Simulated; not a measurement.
# CdO, PBE: a self-consistent calculation at fixed positions

Program: an electronic-structure code (development build), plane waves with its own PAW datasets. The cell is a slab in vacuum. It was generated, and needn't be a real material.

## Input

Lengths are in Å, energies in eV and positions fractional. Keys for the starting density, mixing and convergence are left out.

```yaml
crystal:
  lattice:
    - [3.361782, 0.0, 0.0]
    - [1.574035, 2.829747, 0.0]
    - [0.0, 0.0, 15.014707]
  atoms:
    - { symbol: Cd, position: [0.915985, 0.928538, 0.062782] }
    - { symbol: O, position: [0.26531, 0.210898, 0.144448] }
kpoints:
  mp_grid: { grid: [6, 6, 1], shift: [0.0, 0.5, 0.0] }
magnetization:
  spin_polarized: false
scf:
  occupations: { method: fermi_dirac }
  lower_state_search: "off"
hamiltonian:
  pseudopotentials: { kind: paw }
  xc: pbe
basis:
  ecutwfc: 420
```

## Result

- Free energy: -8819.3754 eV per cell, -4409.6877 eV per atom (its zero depends on the PAW datasets)
- Energy extrapolated to zero smearing: -8819.3528 eV per cell
- Valence electrons: 26
- k-points at the start of the run: 18
- Spin: not polarised

Electrons near each atom are the smooth valence density's integral over a sphere (radii in Å: Cd 1.40, O 0.95). The spheres may overlap, only waves up to 11 Å⁻¹ are summed, and the values aren't ionic charges.

| Atom | Electrons |
|---|---|
| Cd 1 | 18.66 |
| O 2 | 5.40 |

Long-wave Fourier components of the smooth valence density, as its integral over the cell times exp(-iG·r), in electrons:

| h k l | d, Å | Re | Im |
|---|---|---|---|
| 0 0 1 | 15.015 | 21.7 | -12.3 |
| 0 0 2 | 7.507 | 11.5 | -18.8 |
| 0 0 3 | 5.005 | 1.41 | -17.9 |
| 0 0 4 | 3.754 | -4.47 | -13.0 |
| 0 0 5 | 3.003 | -6.01 | -8.13 |
| 1 0 0 | 2.938 | 11.0 | 2.34 |
| 1 0 1 | 2.883 | 9.33 | -0.56 |
| 1 0 -1 | 2.883 | 11.0 | 7.43 |
| 1 1 0 | 2.842 | 3.04 | 10.1 |
| 0 1 0 | 2.830 | 12.6 | 1.50 |
| 1 1 1 | 2.792 | 7.60 | 9.89 |
| 1 1 -1 | 2.792 | 0.48 | 8.88 |
| 0 1 1 | 2.781 | 10.2 | -2.58 |
| 0 1 -1 | 2.781 | 12.3 | 7.78 |

This state isn't known to be the ground state.
